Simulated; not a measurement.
# AlF6K2Na, r2SCAN: a self-consistent calculation at fixed positions

Program: an electronic-structure code (development build), plane waves with its own PAW datasets. The cell is a known structure type with other elements put in, at an estimated volume. It was generated, and needn't be a real material.

## Input

Lengths are in Å, energies in eV and positions fractional. Keys for the starting density, mixing and convergence are left out.

```yaml
crystal:
  lattice:
    - [0.0, 4.20686, 4.20686]
    - [4.20686, 0.0, 4.20686]
    - [4.20686, 4.20686, 0.0]
  atoms:
    - { symbol: Al, position: [0.0, 0.0, 0.0] }
    - { symbol: F, position: [0.7707, 0.2293, 0.2293] }
    - { symbol: F, position: [0.2293, 0.7707, 0.2293] }
    - { symbol: F, position: [0.2293, 0.7707, 0.7707] }
    - { symbol: F, position: [0.7707, 0.2293, 0.7707] }
    - { symbol: F, position: [0.2293, 0.2293, 0.7707] }
    - { symbol: F, position: [0.7707, 0.7707, 0.2293] }
    - { symbol: K, position: [0.25, 0.25, 0.25] }
    - { symbol: K, position: [0.75, 0.75, 0.75] }
    - { symbol: Na, position: [0.5, 0.5, 0.5] }
kpoints:
  mp_grid: { grid: [4, 4, 4], shift: [0.0, 0.0, 0.0] }
magnetization:
  spin_polarized: false
scf:
  occupations: { method: fermi_dirac }
  lower_state_search: "off"
hamiltonian:
  pseudopotentials: { kind: paw }
  xc: r2scan
basis:
  ecutwfc: 500
```

## Result

- Free energy: -9989.1400 eV per cell, -998.9140 eV per atom (its zero depends on the PAW datasets)
- Energy extrapolated to zero smearing: -9989.1400 eV per cell
- Valence electrons: 72
- k-points at the start of the run: 8
- Spin: not polarised

Electrons near each atom are the smooth valence density's integral over a sphere (radii in Å: Al 1.40, F 0.96, K 1.40, Na 1.40). The spheres may overlap, only waves up to 11 Å⁻¹ are summed, and the values aren't ionic charges.

| Atom | Electrons |
|---|---|
| Al 1 | 3.10 |
| F 2 | 6.75 |
| F 3 | 6.75 |
| F 4 | 6.75 |
| F 5 | 6.75 |
| F 6 | 6.75 |
| F 7 | 6.75 |
| K 8 | 7.80 |
| K 9 | 7.80 |
| Na 10 | 8.42 |

Long-wave Fourier components of the smooth valence density, as its integral over the cell times exp(-iG·r), in electrons:

| h k l | d, Å | Re | Im |
|---|---|---|---|
| 0 0 1 | 4.858 | -1.36 | 0.00 |
| 0 1 0 | 4.858 | -1.36 | 0.00 |
| 1 0 0 | 4.858 | -1.36 | 0.00 |
| 1 1 1 | 4.858 | -1.36 | 0.00 |
| 0 1 1 | 4.207 | 8.70 | 0.00 |
| 1 0 1 | 4.207 | 8.70 | 0.00 |
| 1 1 0 | 4.207 | 8.70 | 0.00 |
| 0 1 -1 | 2.975 | 6.67 | 0.00 |
| 1 0 -1 | 2.975 | 6.67 | 0.00 |
| 1 1 2 | 2.975 | 6.67 | 0.00 |
| 1 2 1 | 2.975 | 6.67 | 0.00 |
| 1 -1 0 | 2.975 | 6.67 | 0.00 |
| 2 1 1 | 2.975 | 6.67 | 0.00 |
| 0 1 2 | 2.537 | -7.31 | 0.00 |

This state isn't known to be the ground state.
